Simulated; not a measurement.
# Si4Ga2ZnTl, PBE: a self-consistent calculation at fixed positions

Program: an electronic-structure code (development build), plane waves with its own PAW datasets. The cell is a crystal's, with a point defect. It was generated, and needn't be a real material.

## Input

Lengths are in Å, energies in eV and positions fractional. Keys for the starting density, mixing and convergence are left out.

```yaml
crystal:
  lattice:
    - [3.754633, 3.70308, -0.10321]
    - [3.872081, -3.820777, -0.002104]
    - [3.735166, 0.004836, -4.655038]
  atoms:
    - { symbol: Si, position: [0.04501, 0.714978, 0.704288] }
    - { symbol: Si, position: [0.669792, 0.969438, 0.319532] }
    - { symbol: Ga, position: [0.639557, 0.383806, 0.978232] }
    - { symbol: Ga, position: [0.381854, 0.667144, 0.470995] }
    - { symbol: Si, position: [0.50313, 0.265513, 0.729929] }
    - { symbol: Si, position: [0.26924, 0.509035, 0.179533] }
    - { symbol: Zn, position: [0.086909, 0.896872, 0.001678] }
    - { symbol: Tl, position: [0.956406, 0.148636, 0.484509] }
kpoints:
  mp_grid: { grid: [4, 4, 4], shift: [0.5, 0.5, 0.0] }
magnetization:
  spin_polarized: false
scf:
  occupations: { method: fermi_dirac }
  lower_state_search: "off"
hamiltonian:
  pseudopotentials: { kind: paw }
  xc: pbe
basis:
  ecutwfc: 420
```

## Result

- Free energy: -24857.1192 eV per cell, -3107.1399 eV per atom (its zero depends on the PAW datasets)
- Energy extrapolated to zero smearing: -24857.0746 eV per cell
- Valence electrons: 67
- k-points at the start of the run: 32
- Spin: not polarised

Electrons near each atom are the smooth valence density's integral over a sphere (radii in Å: Si 1.40, Ga 1.40, Zn 1.40, Tl 1.40). The spheres may overlap, only waves up to 11 Å⁻¹ are summed, and the values aren't ionic charges.

| Atom | Electrons |
|---|---|
| Si 1 | 4.63 |
| Si 2 | 4.25 |
| Ga 3 | 12.93 |
| Ga 4 | 13.46 |
| Si 5 | 3.63 |
| Si 6 | 4.38 |
| Zn 7 | 11.64 |
| Tl 8 | 12.10 |

Long-wave Fourier components of the smooth valence density, as its integral over the cell times exp(-iG·r), in electrons:

| h k l | d, Å | Re | Im |
|---|---|---|---|
| 0 1 0 | 4.727 | -0.58 | 1.08 |
| 0 1 1 | 4.638 | 0.47 | -4.72 |
| 1 0 1 | 4.610 | -1.55 | 6.74 |
| 0 0 1 | 4.602 | -0.33 | -1.22 |
| 1 0 0 | 4.541 | 1.34 | -2.53 |
| 1 1 1 | 3.812 | 2.20 | 7.14 |
| 1 -1 0 | 3.760 | 2.69 | -0.94 |
| 1 -1 1 | 2.951 | 9.78 | -31.4 |
| 1 1 0 | 2.939 | 30.7 | -3.53 |
| 1 1 2 | 2.932 | 33.4 | -4.49 |
| 1 -1 -1 | 2.873 | -4.13 | -30.5 |
| 0 2 1 | 2.719 | 6.99 | 27.4 |
| 0 1 -1 | 2.697 | -1.82 | -2.79 |
| 1 0 2 | 2.672 | 0.32 | -4.56 |

This state isn't known to be the ground state.
